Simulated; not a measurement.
# Tl4Lu2Se6, a composed functional: a self-consistent calculation at fixed positions

Program: an electronic-structure code (development build), plane waves with its own PAW datasets. The cell is a known structure type with other elements put in, at an estimated volume. It was generated, and needn't be a real material.

## Input

Lengths are in Å, energies in eV and positions fractional. Keys for the starting density, mixing and convergence are left out.

```yaml
crystal:
  lattice:
    - [8.313784, 0.0, 0.0]
    - [0.0, 3.957061, 0.0]
    - [-1.401417, 0.0, 10.738967]
  atoms:
    - { symbol: Tl, position: [0.06445, 0.25, 0.65805] }
    - { symbol: Tl, position: [0.93555, 0.75, 0.34195] }
    - { symbol: Tl, position: [0.74973, 0.25, 0.00293] }
    - { symbol: Tl, position: [0.25027, 0.75, 0.99707] }
    - { symbol: Lu, position: [0.4096, 0.25, 0.33423] }
    - { symbol: Lu, position: [0.5904, 0.75, 0.66577] }
    - { symbol: Se, position: [0.13036, 0.25, 0.19044] }
    - { symbol: Se, position: [0.86964, 0.75, 0.80956] }
    - { symbol: Se, position: [0.45271, 0.25, 0.78917] }
    - { symbol: Se, position: [0.54729, 0.75, 0.21083] }
    - { symbol: Se, position: [0.69076, 0.25, 0.51355] }
    - { symbol: Se, position: [0.30924, 0.75, 0.48645] }
kpoints:
  mp_grid: { grid: [3, 5, 2], shift: [0.0, 0.5, 0.0] }
magnetization:
  spin_polarized: false
scf:
  occupations: { method: fermi_dirac }
  lower_state_search: "off"
hamiltonian:
  pseudopotentials: { kind: paw }
  xc: { exchange: r2scan, correlation: pbe }
basis:
  ecutwfc: 500
```

## Result

- Free energy: -108188.5086 eV per cell, -9015.7090 eV per atom (its zero depends on the PAW datasets)
- Energy extrapolated to zero smearing: -108188.4082 eV per cell
- Valence electrons: 198
- k-points at the start of the run: 12
- Spin: not polarised

Electrons near each atom are the smooth valence density's integral over a sphere (radii in Å: Tl 1.40, Lu 1.40, Se 1.40). The spheres may overlap, only waves up to 11 Å⁻¹ are summed, and the values aren't ionic charges.

| Atom | Electrons |
|---|---|
| Tl 1 | 11.11 |
| Tl 2 | 11.11 |
| Tl 3 | 11.13 |
| Tl 4 | 11.13 |
| Lu 5 | 22.92 |
| Lu 6 | 22.92 |
| Se 7 | 15.04 |
| Se 8 | 15.04 |
| Se 9 | 15.08 |
| Se 10 | 15.08 |
| Se 11 | 15.12 |
| Se 12 | 15.12 |

Long-wave Fourier components of the smooth valence density, as its integral over the cell times exp(-iG·r), in electrons:

| h k l | d, Å | Re | Im |
|---|---|---|---|
| 0 0 1 | 10.739 | -25.1 | 0.00 |
| 1 0 0 | 8.244 | -37.3 | 0.00 |
| 1 0 -1 | 6.991 | 46.8 | 0.00 |
| 1 0 1 | 6.165 | -7.89 | 0.00 |
| 0 0 2 | 5.370 | -26.6 | 0.00 |
| 1 0 -2 | 4.792 | 1.79 | 0.00 |
| 1 0 2 | 4.255 | 17.1 | 0.00 |
| 2 0 0 | 4.122 | 11.8 | 0.00 |
| 2 0 -1 | 4.027 | -14.7 | 0.00 |
| 0 1 1 | 3.713 | -16.1 | 0.00 |
| 0 1 -1 | 3.713 | 16.1 | 0.00 |
| 2 0 1 | 3.692 | -3.51 | 0.00 |
| 0 0 3 | 3.580 | 8.23 | 0.00 |
| 1 1 0 | 3.567 | -12.5 | 0.00 |

This state isn't known to be the ground state.
